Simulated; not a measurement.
# WC, r2SCAN: a self-consistent calculation at fixed positions

Program: an electronic-structure code (development build), plane waves with its own PAW datasets. The cell matches entry 9007456 of the Crystallography Open Database, at 1.046 times its volume per atom.

## Input

Lengths are in Å, energies in eV and positions fractional. Keys for the starting density, mixing and convergence are left out.

```yaml
crystal:
  lattice:
    - [2.95053203, 0.0, 0.0]
    - [-1.47526602, 2.55523282, 0.0]
    - [0.0, 0.0, 2.87957308]
  atoms:
    - { symbol: W, position: [0.0, 0.0, 0.0] }
    - { symbol: C, position: [0.66667, 0.33333, 0.5] }
kpoints:
  mp_grid: { grid: [7, 7, 6], shift: [0.0, 0.0, 0.0] }
magnetization:
  spin_polarized: false
scf:
  occupations: { method: fermi_dirac }
  lower_state_search: "off"
hamiltonian:
  pseudopotentials: { kind: paw }
  xc: r2scan
basis:
  ecutwfc: 500
```

## Result

- Free energy: -10649.2776 eV per cell, -5324.6388 eV per atom (its zero depends on the PAW datasets)
- Energy extrapolated to zero smearing: -10649.2717 eV per cell
- Valence electrons: 18
- k-points at the start of the run: 32
- Spin: not polarised

Electrons near each atom are the smooth valence density's integral over a sphere (radii in Å: W 1.40, C 1.06). The spheres may overlap, only waves up to 11 Å⁻¹ are summed, and the values aren't ionic charges.

| Atom | Electrons |
|---|---|
| W 1 | 12.80 |
| C 2 | 4.02 |

Long-wave Fourier components of the smooth valence density, as its integral over the cell times exp(-iG·r), in electrons:

| h k l | d, Å | Re | Im |
|---|---|---|---|
| 0 0 1 | 2.880 | 4.70 | 0.00 |
| 0 1 0 | 2.555 | 4.95 | -1.65 |
| 1 0 0 | 2.555 | 4.95 | 1.65 |
| 1 -1 0 | 2.555 | 4.95 | -1.65 |
| 0 1 1 | 1.911 | 4.05 | 0.95 |
| 0 1 -1 | 1.911 | 4.05 | 0.95 |
| 1 0 1 | 1.911 | 4.05 | -0.95 |
| 1 0 -1 | 1.911 | 4.05 | -0.95 |
| 1 -1 1 | 1.911 | 4.05 | 0.95 |
| 1 -1 -1 | 1.911 | 4.05 | 0.95 |
| 1 1 0 | 1.475 | 2.17 | 0.00 |
| 1 -2 0 | 1.475 | 2.17 | 0.00 |
| 2 -1 0 | 1.475 | 2.17 | 0.00 |
| 0 0 2 | 1.440 | 1.98 | 0.00 |

This state isn't known to be the ground state.
